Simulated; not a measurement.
# PbClSr3, Hartree-Fock: a self-consistent calculation at fixed positions

Program: an electronic-structure code (development build), plane waves with its own PAW datasets. The cell is a known structure type with other elements put in, at an estimated volume. It was generated, and needn't be a real material.

## Input

Lengths are in Å, energies in eV and positions fractional. Keys for the starting density, mixing and convergence are left out.

```yaml
crystal:
  lattice:
    - [5.330376, 0.0, 0.0]
    - [0.0, 5.330376, 0.0]
    - [0.0, 0.0, 5.330376]
  atoms:
    - { symbol: Pb, position: [0.0, 0.0, 0.0] }
    - { symbol: Cl, position: [0.5, 0.5, 0.5] }
    - { symbol: Sr, position: [0.0, 0.5, 0.5] }
    - { symbol: Sr, position: [0.5, 0.0, 0.5] }
    - { symbol: Sr, position: [0.5, 0.5, 0.0] }
kpoints:
  mp_grid: { grid: [2, 2, 2], shift: [0, 0, 0] }
magnetization:
  spin_polarized: false
scf:
  occupations: { method: fermi_dirac }
hamiltonian:
  pseudopotentials: { kind: paw }
  xc: hf
basis:
  ecutwfc: 420
```

## Result

The hybrid ran on the mesh above. Its free energy and density were then corrected to a 4×4×4 mesh, by adding the change that a PBE run showed between the two meshes.

- Free energy: -23346.6784 eV per cell, -4669.3357 eV per atom (its zero depends on the PAW datasets)
- Valence electrons: 51
- k-points at the start of the run: 4
- Spin: not polarised

Electrons near each atom are the smooth valence density's integral over a sphere (radii in Å: Pb 1.40, Cl 1.28, Sr 1.40). The spheres may overlap, only waves up to 11 Å⁻¹ are summed, and the values aren't ionic charges.

| Atom | Electrons |
|---|---|
| Pb 1 | 12.09 |
| Cl 2 | 6.58 |
| Sr 3 | 8.07 |
| Sr 4 | 8.07 |
| Sr 5 | 8.07 |

Long-wave Fourier components of the smooth valence density, as its integral over the cell times exp(-iG·r), in electrons:

| h k l | d, Å | Re | Im |
|---|---|---|---|
| 0 0 1 | 5.330 | -1.31 | 0.00 |
| 0 1 0 | 5.330 | -1.31 | 0.00 |
| 1 0 0 | 5.330 | -1.31 | 0.00 |
| 0 1 1 | 3.769 | 8.08 | 0.00 |
| 0 1 -1 | 3.769 | 8.08 | 0.00 |
| 1 0 1 | 3.769 | 8.08 | 0.00 |
| 1 0 -1 | 3.769 | 8.08 | 0.00 |
| 1 1 0 | 3.769 | 8.08 | 0.00 |
| 1 -1 0 | 3.769 | 8.08 | 0.00 |
| 1 1 1 | 3.078 | 18.2 | 0.00 |
| 1 1 -1 | 3.078 | 18.2 | 0.00 |
| 1 -1 1 | 3.078 | 18.2 | 0.00 |
| 1 -1 -1 | 3.078 | 18.2 | 0.00 |
| 0 0 2 | 2.665 | 21.2 | 0.00 |

This state isn't known to be the ground state.
